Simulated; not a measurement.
# N6CrCs2, a composed functional: a self-consistent calculation at fixed positions

Program: an electronic-structure code (development build), plane waves with its own PAW datasets. The cell is a known structure type with other elements put in, at an estimated volume. It was generated, and needn't be a real material.

## Input

Lengths are in Å, energies in eV and positions fractional. Keys for the starting density, mixing and convergence are left out.

```yaml
crystal:
  lattice:
    - [0.0, 4.380144, 4.380144]
    - [4.380144, 0.0, 4.380144]
    - [4.380144, 4.380144, 0.0]
  atoms:
    - { symbol: "N", position: [0.808, 0.192, 0.192] }
    - { symbol: "N", position: [0.192, 0.808, 0.192] }
    - { symbol: "N", position: [0.192, 0.808, 0.808] }
    - { symbol: "N", position: [0.808, 0.192, 0.808] }
    - { symbol: "N", position: [0.192, 0.192, 0.808] }
    - { symbol: "N", position: [0.808, 0.808, 0.192] }
    - { symbol: Cr, position: [0.0, 0.0, 0.0] }
    - { symbol: Cs, position: [0.25, 0.25, 0.25] }
    - { symbol: Cs, position: [0.75, 0.75, 0.75] }
kpoints:
  mp_grid: { grid: [4, 4, 4], shift: [0.0, 0.0, 0.0] }
magnetization:
  spin_polarized: false
scf:
  occupations: { method: fermi_dirac }
  lower_state_search: "off"
hamiltonian:
  pseudopotentials: { kind: paw }
  xc: { exchange: r2scan, correlation: pbesol }
basis:
  ecutwfc: 500
```

## Result

- Free energy: -17075.8998 eV per cell, -1897.3222 eV per atom (its zero depends on the PAW datasets)
- Energy extrapolated to zero smearing: -17075.7834 eV per cell
- Valence electrons: 62
- k-points at the start of the run: 8
- Spin: not polarised

Electrons near each atom are the smooth valence density's integral over a sphere (radii in Å: N 1.02, Cr 1.40, Cs 1.40). The spheres may overlap, only waves up to 11 Å⁻¹ are summed, and the values aren't ionic charges.

| Atom | Electrons |
|---|---|
| N 1 | 4.66 |
| N 2 | 4.66 |
| N 3 | 4.66 |
| N 4 | 4.66 |
| N 5 | 4.66 |
| N 6 | 4.66 |
| Cr 7 | 18.01 |
| Cs 8 | 6.70 |
| Cs 9 | 6.70 |

Long-wave Fourier components of the smooth valence density, as its integral over the cell times exp(-iG·r), in electrons:

| h k l | d, Å | Re | Im |
|---|---|---|---|
| 0 0 1 | 5.058 | 21.0 | 0.00 |
| 0 1 0 | 5.058 | 21.0 | 0.00 |
| 1 0 0 | 5.058 | 21.0 | 0.00 |
| 1 1 1 | 5.058 | 21.0 | 0.00 |
| 0 1 1 | 4.380 | 11.4 | 0.00 |
| 1 0 1 | 4.380 | 11.4 | 0.00 |
| 1 1 0 | 4.380 | 11.4 | 0.00 |
| 0 1 -1 | 3.097 | 12.4 | 0.00 |
| 1 0 -1 | 3.097 | 12.4 | 0.00 |
| 1 1 2 | 3.097 | 12.4 | 0.00 |
| 1 2 1 | 3.097 | 12.4 | 0.00 |
| 1 -1 0 | 3.097 | 12.4 | 0.00 |
| 2 1 1 | 3.097 | 12.4 | 0.00 |
| 0 1 2 | 2.641 | 7.43 | 0.00 |

This state isn't known to be the ground state.
